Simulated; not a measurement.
# OPa, PBE0: a self-consistent calculation at fixed positions

Program: an electronic-structure code (development build), plane waves with its own PAW datasets. The cell matches entry 1537781 of the Crystallography Open Database, at 1.035 times its volume per atom.

## Input

Lengths are in Å, energies in eV and positions fractional. Keys for the starting density, mixing and convergence are left out.

```yaml
crystal:
  lattice:
    - [0.0, 2.489679, 2.489679]
    - [2.489679, 0.0, 2.489679]
    - [2.489679, 2.489679, 0.0]
  atoms:
    - { symbol: O, position: [0.0, 0.0, 0.0] }
    - { symbol: Pa, position: [0.5, 0.5, 0.5] }
kpoints:
  mp_grid: { grid: [4, 4, 4], shift: [0, 0, 0] }
magnetization:
  spin_polarized: false
scf:
  occupations: { method: fermi_dirac }
hamiltonian:
  pseudopotentials: { kind: paw }
  xc: pbe0
basis:
  ecutwfc: 420
```

## Result

The hybrid ran on the mesh above. Its free energy and density were then corrected to a 6×6×6 mesh, by adding the change that a PBE run showed between the two meshes.

- Free energy: -14214.2671 eV per cell, -7107.1336 eV per atom (its zero depends on the PAW datasets)
- Valence electrons: 19
- k-points at the start of the run: 8
- Spin: not polarised

Electrons near each atom are the smooth valence density's integral over a sphere (radii in Å: O 0.95, Pa 1.40). The spheres may overlap, only waves up to 11 Å⁻¹ are summed, and the values aren't ionic charges.

| Atom | Electrons |
|---|---|
| O 1 | 5.72 |
| Pa 2 | 9.78 |

Long-wave Fourier components of the smooth valence density, as its integral over the cell times exp(-iG·r), in electrons:

| h k l | d, Å | Re | Im |
|---|---|---|---|
| 0 1 1 | 2.490 | 6.88 | 0.00 |
| 1 0 1 | 2.490 | 6.88 | 0.00 |
| 1 1 0 | 2.490 | 6.88 | 0.00 |
| 0 1 -1 | 1.760 | 3.36 | 0.00 |
| 1 0 -1 | 1.760 | 3.36 | 0.00 |
| 1 1 2 | 1.760 | 3.36 | 0.00 |
| 1 -1 0 | 1.760 | 3.36 | 0.00 |
| 1 2 1 | 1.760 | 3.36 | 0.00 |
| 2 1 1 | 1.760 | 3.36 | 0.00 |
| 0 1 2 | 1.501 | 1.59 | 0.00 |
| 0 2 1 | 1.501 | 1.59 | 0.00 |
| 1 0 2 | 1.501 | 1.59 | 0.00 |
| 1 1 -1 | 1.501 | 1.59 | 0.00 |
| 1 2 0 | 1.501 | 1.59 | 0.00 |

A later search on this cell and these settings reached a lower state, so the state above isn't the ground state.
